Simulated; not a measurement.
# Cd2Ge2Li2, r2SCAN: a self-consistent calculation at fixed positions

Program: an electronic-structure code (development build), plane waves with its own PAW datasets. The cell is a known structure type with other elements put in, at an estimated volume. It was generated, and needn't be a real material.

## Input

Lengths are in Å, energies in eV and positions fractional. Keys for the starting density, mixing and convergence are left out.

```yaml
crystal:
  lattice:
    - [4.350978, 0.0, 0.0]
    - [-2.175489, 3.768061, 0.0]
    - [0.0, 0.0, 8.006964]
  atoms:
    - { symbol: Cd, position: [0.0, 0.0, 0.0] }
    - { symbol: Cd, position: [0.0, 0.0, 0.5] }
    - { symbol: Ge, position: [0.6667, 0.3333, 0.25] }
    - { symbol: Ge, position: [0.3334, 0.6667, 0.75] }
    - { symbol: Li, position: [0.3333, 0.6667, 0.25] }
    - { symbol: Li, position: [0.6666, 0.3333, 0.75] }
kpoints:
  mp_grid: { grid: [5, 5, 3], shift: [0.0, 0.0, 0.5] }
magnetization:
  spin_polarized: false
scf:
  occupations: { method: fermi_dirac }
  lower_state_search: "off"
hamiltonian:
  pseudopotentials: { kind: paw }
  xc: r2scan
basis:
  ecutwfc: 500
```

## Result

- Free energy: -25551.6952 eV per cell, -4258.6159 eV per atom (its zero depends on the PAW datasets)
- Energy extrapolated to zero smearing: -25551.6573 eV per cell
- Valence electrons: 74
- k-points at the start of the run: 18
- Spin: not polarised

Electrons near each atom are the smooth valence density's integral over a sphere (radii in Å: Cd 1.40, Ge 1.40, Li 1.40). The spheres may overlap, only waves up to 11 Å⁻¹ are summed, and the values aren't ionic charges.

| Atom | Electrons |
|---|---|
| Cd 1 | 18.57 |
| Cd 2 | 18.57 |
| Ge 3 | 12.73 |
| Ge 4 | 12.73 |
| Li 5 | 2.81 |
| Li 6 | 2.81 |

Long-wave Fourier components of the smooth valence density, as its integral over the cell times exp(-iG·r), in electrons:

| h k l | d, Å | Re | Im |
|---|---|---|---|
| 0 0 2 | 4.003 | 4.80 | 0.00 |
| 0 1 0 | 3.768 | 17.7 | 0.00 |
| 1 0 0 | 3.768 | 17.7 | 0.00 |
| 1 -1 0 | 3.768 | 17.7 | 0.00 |
| 0 1 1 | 3.409 | -14.5 | 0.00 |
| 0 1 -1 | 3.409 | 14.5 | 0.00 |
| 1 0 1 | 3.409 | 14.5 | -0.01 |
| 1 0 -1 | 3.409 | -14.5 | 0.01 |
| 1 -1 1 | 3.409 | -14.5 | 0.01 |
| 1 -1 -1 | 3.409 | 14.5 | -0.01 |
| 0 1 2 | 2.744 | 36.1 | 0.00 |
| 0 1 -2 | 2.744 | 36.1 | 0.00 |
| 1 0 2 | 2.744 | 36.1 | 0.00 |
| 1 0 -2 | 2.744 | 36.1 | 0.00 |

This state isn't known to be the ground state.
